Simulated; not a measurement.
# Tl, a composed functional: a self-consistent calculation at fixed positions

Program: an electronic-structure code (development build), plane waves with its own PAW datasets. The system is an isolated atom, molecule or cluster in a periodic box.

## Input

Lengths are in Å, energies in eV and positions fractional. Keys for the starting density, mixing and convergence are left out.

```yaml
crystal:
  lattice:
    - [7.188826, 0.0, 0.0]
    - [0.0, 7.494163, 0.0]
    - [0.0, 0.0, 7.54283]
  atoms:
    - { symbol: Tl, position: [0.5, 0.5, 0.5], spin: 1.0 }
kpoints:
  mp_grid: { grid: [1, 1, 1], shift: [0.0, 0.0, 0.0] }
magnetization:
  spin_polarized: true
scf:
  occupations: { method: gaussian, width: 0.0554 }
hamiltonian:
  pseudopotentials: { kind: paw }
  xc:
    exchange: { pbe: { weight: 1.0, kappa: 0.883, mu: 0.1925 } }
    correlation: { pbe: { weight: 1.0, beta: 0.0474 } }
basis:
  ecutwfc: 420
```

## Result

- Free energy: -11413.8332 eV per cell, -11413.8332 eV per atom (its zero depends on the PAW datasets)
- Energy extrapolated to zero smearing: -11413.8325 eV per cell
- Valence electrons: 13
- k-points at the start of the run: 1 (the crystal's symmetry wasn't imposed)
- Spin: collinear
- Total spin moment of the cell: about 1.0 μB

Electrons near each atom are the smooth valence density's integral over a sphere (radii in Å: Tl 1.40). The spheres may overlap, only waves up to 11 Å⁻¹ are summed, and the values aren't ionic charges. The spin moments are the program's own, from other spheres that don't overlap.

| Atom | Electrons | Spin moment, μB |
|---|---|---|
| Tl 1 | 11.14 | 0.94 |

Long-wave Fourier components of the smooth valence density, as its integral over the cell times exp(-iG·r), in electrons:

| h k l | d, Å | Re | Im |
|---|---|---|---|
| 0 0 1 | 7.543 | -11.4 | 0.00 |
| 0 1 0 | 7.494 | -11.4 | 0.00 |
| 1 0 0 | 7.189 | -11.5 | 0.00 |
| 0 1 1 | 5.316 | 9.91 | 0.00 |
| 0 1 -1 | 5.316 | 10.5 | 0.00 |
| 1 0 1 | 5.204 | 10.3 | 0.00 |
| 1 0 -1 | 5.204 | 10.3 | 0.00 |
| 1 1 0 | 5.188 | 10.3 | 0.00 |
| 1 -1 0 | 5.188 | 10.3 | 0.00 |
| 1 1 1 | 4.274 | -9.02 | 0.00 |
| 1 1 -1 | 4.274 | -9.45 | 0.00 |
| 1 -1 1 | 4.274 | -9.45 | 0.00 |
| 1 -1 -1 | 4.274 | -9.02 | 0.00 |
| 0 0 2 | 3.771 | 8.32 | 0.00 |

This state isn't known to be the ground state.
